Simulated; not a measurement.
# La2B2Al4Ru4, PBE: a self-consistent calculation at fixed positions

Program: an electronic-structure code (development build), plane waves with its own PAW datasets. The cell is a crystal's, with a point defect. It was generated, and needn't be a real material.

## Input

Lengths are in Å, energies in eV and positions fractional. Keys for the starting density, mixing and convergence are left out.

```yaml
crystal:
  lattice:
    - [8.92198, 0.080707, -0.346853]
    - [0.040353, 4.190782, 0.016732]
    - [-0.233183, 0.022498, 5.510956]
  atoms:
    - { symbol: La, position: [0.002776, 0.993345, 0.493307] }
    - { symbol: La, position: [0.492163, 0.988934, 0.49978] }
    - { symbol: B, position: [0.999772, 0.012869, 0.996922] }
    - { symbol: B, position: [0.489447, 0.007436, 0.006791] }
    - { symbol: Al, position: [0.248625, 0.503219, 0.248556] }
    - { symbol: Al, position: [0.760356, 0.497508, 0.257026] }
    - { symbol: Ru, position: [0.249424, 0.509508, 0.737188] }
    - { symbol: Al, position: [0.760367, 0.520835, 0.752536] }
    - { symbol: Ru, position: [0.005537, 0.47796, 8.2e-05] }
    - { symbol: Ru, position: [0.502859, 0.473427, 0.011082] }
    - { symbol: Ru, position: [0.253085, 0.99966, 0.009471] }
    - { symbol: Al, position: [0.752065, 0.028925, 0.980835] }
kpoints:
  mp_grid: { grid: [2, 4, 4], shift: [0.5, 0.5, 0.5] }
magnetization:
  spin_polarized: false
scf:
  occupations: { method: fermi_dirac }
  lower_state_search: "off"
hamiltonian:
  pseudopotentials: { kind: paw }
  xc: pbe
basis:
  ecutwfc: 420
```

## Result

- Free energy: -38478.8644 eV per cell, -3206.5720 eV per atom (its zero depends on the PAW datasets)
- Energy extrapolated to zero smearing: -38478.7281 eV per cell
- Valence electrons: 104
- k-points at the start of the run: 16
- Spin: not polarised

Electrons near each atom are the smooth valence density's integral over a sphere (radii in Å: La 1.40, B 1.15, Al 1.40, Ru 1.40). The spheres may overlap, only waves up to 11 Å⁻¹ are summed, and the values aren't ionic charges.

| Atom | Electrons |
|---|---|
| La 1 | 8.25 |
| La 2 | 8.23 |
| B 3 | 3.04 |
| B 4 | 3.07 |
| Al 5 | 2.50 |
| Al 6 | 2.28 |
| Ru 7 | 15.15 |
| Al 8 | 2.36 |
| Ru 9 | 15.49 |
| Ru 10 | 15.39 |
| Ru 11 | 15.40 |
| Al 12 | 2.45 |

Long-wave Fourier components of the smooth valence density, as its integral over the cell times exp(-iG·r), in electrons:

| h k l | d, Å | Re | Im |
|---|---|---|---|
| 1 0 0 | 8.898 | 0.17 | -26.1 |
| 0 0 1 | 5.498 | 30.6 | 9.75 |
| 1 0 -1 | 4.856 | -10.6 | -11.0 |
| 1 0 1 | 4.516 | 9.98 | -9.21 |
| 2 0 0 | 4.449 | 11.7 | 0.17 |
| 0 1 0 | 4.190 | -10.2 | -2.63 |
| 1 1 0 | 3.819 | 0.37 | -0.22 |
| 1 -1 0 | 3.763 | -1.26 | -0.45 |
| 2 0 -1 | 3.604 | 4.13 | 9.85 |
| 0 1 1 | 3.347 | -15.8 | -14.0 |
| 2 0 1 | 3.329 | 4.56 | -11.0 |
| 0 1 -1 | 3.318 | -14.0 | 5.56 |
| 1 1 -1 | 3.176 | 9.85 | -9.34 |
| 1 -1 -1 | 3.169 | 9.96 | -9.04 |

This state isn't known to be the ground state.
